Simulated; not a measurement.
# Sr2VO2Cl2, PBEsol with spin-orbit coupling: a self-consistent calculation at fixed positions

Program: an electronic-structure code (development build), plane waves with its own PAW datasets. The cell is a known structure type with other elements put in, at an estimated volume. It was generated, and needn't be a real material.

## Input

Lengths are in Å, energies in eV and positions fractional. Keys for the starting density, mixing and convergence are left out.

```yaml
crystal:
  lattice:
    - [0.0, 3.930318, 0.0]
    - [3.930318, 0.0, 0.0]
    - [1.965159, 1.965159, -7.72122]
  atoms:
    - { symbol: Sr, position: [0.3922, 0.3922, 0.2156] }
    - { symbol: Sr, position: [0.6078, 0.6078, 0.7844] }
    - { symbol: V, position: [0.0, 0.0, 0.0], spin: 2, spin_axis: [0.23947, 0.23947, -0.94091] }
    - { symbol: O, position: [0.5, 0.0, 0.0] }
    - { symbol: O, position: [0.0, 0.5, 0.0] }
    - { symbol: Cl, position: [0.1832, 0.1832, 0.6336] }
    - { symbol: Cl, position: [0.8168, 0.8168, 0.3664] }
kpoints:
  mp_grid: { grid: [5, 5, 3], shift: [0.5, 0.5, 0.5] }
magnetization:
  noncollinear: true
  spin_orbit: true
scf:
  occupations: { method: fermi_dirac }
hamiltonian:
  pseudopotentials: { kind: paw_fr }
  xc: pbesol
basis:
  ecutwfc: 420
```

## Result

- Free energy: -13125.6250 eV per cell, -1875.0893 eV per atom (its zero depends on the PAW datasets)
- Energy extrapolated to zero smearing: -13125.5957 eV per cell
- Valence electrons: 59
- k-points at the start of the run: 24
- Spin: spinor wavefunctions
- Total spin moment of the cell: about (0.7, 0.7, -2.8) μB

Electrons near each atom are the smooth valence density's integral over a sphere (radii in Å: Sr 1.40, V 1.40, O 0.95, Cl 1.28). The spheres may overlap, only waves up to 11 Å⁻¹ are summed, and the values aren't ionic charges. The spin moments are the program's own, under a smooth weight round each atom that overlaps its neighbours', so an atom can show some of a neighbour's spin and they needn't add up to the total.

| Atom | Electrons | Spin moment (x, y, z), μB |
|---|---|---|
| Sr 1 | 8.12 | 0.01, 0.01, -0.03 |
| Sr 2 | 8.12 | 0.01, 0.01, -0.03 |
| V 3 | 12.90 | 0.51, 0.51, -1.99 |
| O 4 | 5.73 | 0.06, 0.06, -0.22 |
| O 5 | 5.73 | 0.06, 0.06, -0.22 |
| Cl 6 | 6.25 | 0.01, 0.01, -0.06 |
| Cl 7 | 6.25 | 0.01, 0.01, -0.06 |

Long-wave Fourier components of the smooth valence density, as its integral over the cell times exp(-iG·r), in electrons:

| h k l | d, Å | Re | Im |
|---|---|---|---|
| 0 0 1 | 7.721 | 18.8 | 0.00 |
| 0 0 2 | 3.861 | 8.11 | 0.00 |
| 0 1 0 | 3.809 | 4.20 | 0.00 |
| 0 1 1 | 3.809 | 4.20 | 0.00 |
| 1 0 0 | 3.809 | 4.20 | 0.00 |
| 1 0 1 | 3.809 | 4.20 | 0.00 |
| 0 1 2 | 3.124 | 5.81 | 0.00 |
| 0 1 -1 | 3.124 | 5.81 | 0.00 |
| 1 0 2 | 3.124 | 5.81 | 0.00 |
| 1 0 -1 | 3.124 | 5.81 | 0.00 |
| 1 1 1 | 2.779 | 14.1 | 0.00 |
| 1 -1 0 | 2.779 | 14.1 | 0.00 |
| 1 1 0 | 2.615 | -2.68 | 0.00 |
| 1 1 2 | 2.615 | -2.68 | 0.00 |

This state isn't known to be the ground state.
